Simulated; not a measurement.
# Se4Sb4I4, r2SCAN: a self-consistent calculation at fixed positions

Program: an electronic-structure code (development build), plane waves with its own PAW datasets. The cell is a known structure type with other elements put in, then strained and with its atoms displaced. It was generated, and needn't be a real material.

## Input

Lengths are in Å, energies in eV and positions fractional. Keys for the starting density, mixing and convergence are left out.

```yaml
crystal:
  lattice:
    - [8.386805, -0.050781, 0.175956]
    - [-0.060377, 10.492676, -0.132065]
    - [0.084674, -0.053452, 4.143215]
  atoms:
    - { symbol: Se, position: [0.875631, 0.056764, 0.222456] }
    - { symbol: Se, position: [0.135284, 0.938464, 0.797443] }
    - { symbol: Se, position: [0.368346, 0.4515, 0.286111] }
    - { symbol: Se, position: [0.640435, 0.547143, 0.740094] }
    - { symbol: Sb, position: [0.141052, 0.142303, 0.198828] }
    - { symbol: Sb, position: [0.894328, 0.886132, 0.751392] }
    - { symbol: Sb, position: [0.617289, 0.38452, 0.233478] }
    - { symbol: Sb, position: [0.354599, 0.631557, 0.793545] }
    - { symbol: I, position: [0.511238, 0.805744, 0.283206] }
    - { symbol: I, position: [0.509645, 0.183181, 0.691842] }
    - { symbol: I, position: [0.035731, 0.67981, 0.242013] }
    - { symbol: I, position: [0.9619, 0.316918, 0.785198] }
kpoints:
  mp_grid: { grid: [2, 2, 4], shift: [0.5, 0.0, 0.0] }
magnetization:
  spin_polarized: false
scf:
  occupations: { method: gaussian, width: 0.1761 }
  lower_state_search: "off"
hamiltonian:
  pseudopotentials: { kind: paw }
  xc: r2scan
basis:
  ecutwfc: 500
```

## Result

- Free energy: -78020.0039 eV per cell, -6501.6670 eV per atom (its zero depends on the PAW datasets)
- Energy extrapolated to zero smearing: -78020.0039 eV per cell
- Valence electrons: 192
- k-points at the start of the run: 8
- Spin: not polarised

Electrons near each atom are the smooth valence density's integral over a sphere (radii in Å: Se 1.40, Sb 1.40, I 1.40). The spheres may overlap, only waves up to 11 Å⁻¹ are summed, and the values aren't ionic charges.

| Atom | Electrons |
|---|---|
| Se 1 | 15.23 |
| Se 2 | 15.51 |
| Se 3 | 15.38 |
| Se 4 | 15.16 |
| Sb 5 | 12.99 |
| Sb 6 | 13.37 |
| Sb 7 | 13.27 |
| Sb 8 | 12.92 |
| I 9 | 15.07 |
| I 10 | 15.10 |
| I 11 | 15.10 |
| I 12 | 15.06 |

Long-wave Fourier components of the smooth valence density, as the integral over the cell of the density times exp(-iG·r), in electrons:

| h k l | d, Å | Re | Im |
|---|---|---|---|
| 0 1 0 | 10.490 | -2.73 | -0.13 |
| 1 0 0 | 8.381 | 0.98 | -1.64 |
| 1 -1 0 | 6.583 | 31.3 | -0.94 |
| 1 1 0 | 6.513 | 46.3 | 0.56 |
| 0 2 0 | 5.245 | 4.41 | -0.83 |
| 1 -2 0 | 4.468 | 12.5 | 2.53 |
| 1 2 0 | 4.424 | -11.5 | 4.25 |
| 2 0 0 | 4.191 | 41.4 | -3.12 |
| 0 0 1 | 4.140 | 6.12 | -0.73 |
| 2 -1 0 | 3.906 | 6.09 | 1.12 |
| 0 1 -1 | 3.884 | 5.89 | -3.02 |
| 2 1 0 | 3.877 | 0.92 | 1.08 |
| 0 1 1 | 3.818 | 2.50 | 2.61 |
| 1 0 1 | 3.774 | 10.4 | -0.45 |

This state isn't known to be the ground state.
